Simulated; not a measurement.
# La2Ni2O6, PBE: a self-consistent calculation at fixed positions

Program: an electronic-structure code (development build), plane waves with its own PAW datasets. The cell is strained, with displaced atoms. It was generated, and needn't be a real material.

## Input

Lengths are in Å, energies in eV and positions fractional. Keys for the starting density, mixing and convergence are left out.

```yaml
crystal:
  lattice:
    - [2.746586, 1.647589, 4.616028]
    - [-2.92153, 1.75117, 4.687725]
    - [0.002232, -2.998309, 4.507911]
  atoms:
    - { symbol: La, position: [0.289443, 0.246013, 0.22718] }
    - { symbol: La, position: [0.734907, 0.751451, 0.740112] }
    - { symbol: Ni, position: [0.005518, 0.002378, 0.981479] }
    - { symbol: Ni, position: [0.517068, 0.501029, 0.489449] }
    - { symbol: O, position: [0.76205, 0.711462, 0.249528] }
    - { symbol: O, position: [0.244621, 0.775992, 0.709613] }
    - { symbol: O, position: [0.703441, 0.289165, 0.778717] }
    - { symbol: O, position: [0.218533, 0.291849, 0.755535] }
    - { symbol: O, position: [0.754081, 0.22776, 0.300103] }
    - { symbol: O, position: [0.324311, 0.708602, 0.254864] }
kpoints:
  mp_grid: { grid: [4, 4, 4], shift: [0.5, 0.0, 0.0] }
magnetization:
  spin_polarized: false
scf:
  occupations: { method: cold, width: 0.2849 }
  lower_state_search: "off"
hamiltonian:
  pseudopotentials: { kind: paw }
  xc: pbe
basis:
  ecutwfc: 420
```

## Result

- Free energy: -27588.8253 eV per cell, -2758.8825 eV per atom (its zero depends on the PAW datasets)
- Energy extrapolated to zero smearing: -27588.8944 eV per cell
- Valence electrons: 94
- k-points at the start of the run: 32
- Spin: not polarised

Electrons near each atom are the smooth valence density's integral over a sphere (radii in Å: La 1.40, Ni 1.38, O 0.95). The spheres may overlap, only waves up to 11 Å⁻¹ are summed, and the values aren't ionic charges.

| Atom | Electrons |
|---|---|
| La 1 | 8.13 |
| La 2 | 8.10 |
| Ni 3 | 17.71 |
| Ni 4 | 19.44 |
| O 5 | 5.65 |
| O 6 | 5.63 |
| O 7 | 5.68 |
| O 8 | 5.60 |
| O 9 | 5.63 |
| O 10 | 5.72 |

Long-wave Fourier components of the smooth valence density, as its integral over the cell times exp(-iG·r), in electrons:

| h k l | d, Å | Re | Im |
|---|---|---|---|
| 0 1 0 | 4.718 | -3.50 | -0.15 |
| 1 1 1 | 4.597 | -2.15 | 1.94 |
| 1 0 0 | 4.524 | -4.30 | 1.72 |
| 0 0 1 | 4.362 | -1.45 | 0.83 |
| 1 1 0 | 3.988 | 28.4 | -3.06 |
| 1 0 1 | 3.915 | 28.6 | 2.39 |
| 0 1 1 | 3.905 | 27.5 | 0.33 |
| 1 2 1 | 2.896 | 25.4 | -0.98 |
| 1 -1 0 | 2.832 | 25.7 | -1.10 |
| 2 1 1 | 2.808 | 25.0 | -0.86 |
| 0 1 -1 | 2.780 | 23.7 | -4.14 |
| 1 1 2 | 2.703 | 24.5 | 6.58 |
| 1 0 -1 | 2.696 | 22.6 | -6.05 |
| 1 2 0 | 2.449 | 4.80 | 0.73 |

This state isn't known to be the ground state.
